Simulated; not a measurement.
# Ge3Pd2NiMn3, r2SCAN: a self-consistent calculation at fixed positions

Program: an electronic-structure code (development build), plane waves with its own PAW datasets. The cell is a crystal's, with a point defect. It was generated, and needn't be a real material.

## Input

Lengths are in Å, energies in eV and positions fractional. Keys for the starting density, mixing and convergence are left out.

```yaml
crystal:
  lattice:
    - [3.300577, 5.720905, 0.007005]
    - [-3.29926, 5.720144, -0.000719]
    - [0.004161, 0.001955, 3.557442]
  atoms:
    - { symbol: Ge, position: [0.330631, 0.359352, 0.967278] }
    - { symbol: Ge, position: [0.67108, 0.637868, 0.006039] }
    - { symbol: Ge, position: [0.001777, 0.003452, 0.472366] }
    - { symbol: Pd, position: [0.267784, 0.742275, 0.002207] }
    - { symbol: Pd, position: [0.737861, 0.009727, 0.007373] }
    - { symbol: Ni, position: [0.985942, 0.258831, 0.94903] }
    - { symbol: Mn, position: [0.577038, 0.411947, 0.445723] }
    - { symbol: Mn, position: [0.409626, 0.999813, 0.535434] }
    - { symbol: Mn, position: [0.019761, 0.594442, 0.484703] }
kpoints:
  mp_grid: { grid: [3, 3, 5], shift: [0.5, 0.0, 0.5] }
magnetization:
  spin_polarized: false
scf:
  occupations: { method: fermi_dirac }
  lower_state_search: "off"
hamiltonian:
  pseudopotentials: { kind: paw }
  xc: r2scan
basis:
  ecutwfc: 500
```

## Result

- Free energy: -44433.4925 eV per cell, -4937.0547 eV per atom (its zero depends on the PAW datasets)
- Energy extrapolated to zero smearing: -44433.2368 eV per cell
- Valence electrons: 141
- k-points at the start of the run: 23
- Spin: not polarised

Electrons near each atom are the smooth valence density's integral over a sphere (radii in Å: Ge 1.40, Pd 1.40, Ni 1.38, Mn 1.40). The spheres may overlap, only waves up to 11 Å⁻¹ are summed, and the values aren't ionic charges.

| Atom | Electrons |
|---|---|
| Ge 1 | 13.32 |
| Ge 2 | 13.20 |
| Ge 3 | 13.42 |
| Pd 4 | 17.67 |
| Pd 5 | 17.49 |
| Ni 6 | 17.68 |
| Mn 7 | 14.42 |
| Mn 8 | 14.17 |
| Mn 9 | 14.24 |

Long-wave Fourier components of the smooth valence density, as its integral over the cell times exp(-iG·r), in electrons:

| h k l | d, Å | Re | Im |
|---|---|---|---|
| 1 1 0 | 5.721 | 11.4 | 0.38 |
| 1 0 0 | 5.717 | 4.14 | -1.18 |
| 0 1 0 | 5.716 | 1.50 | -1.64 |
| 0 0 1 | 3.557 | 17.3 | 1.35 |
| 2 1 0 | 3.302 | 4.66 | -5.47 |
| 1 2 0 | 3.302 | 0.58 | 2.04 |
| 1 -1 0 | 3.300 | 0.54 | 8.03 |
| 1 0 1 | 3.024 | 3.71 | 5.80 |
| 1 1 1 | 3.022 | 6.72 | -11.0 |
| 0 1 -1 | 3.022 | -9.62 | -5.08 |
| 1 1 -1 | 3.019 | -2.83 | 3.08 |
| 0 1 1 | 3.018 | 0.28 | 0.29 |
| 1 0 -1 | 3.017 | -5.90 | 1.66 |
| 2 2 0 | 2.860 | -2.33 | -2.79 |

This state isn't known to be the ground state.
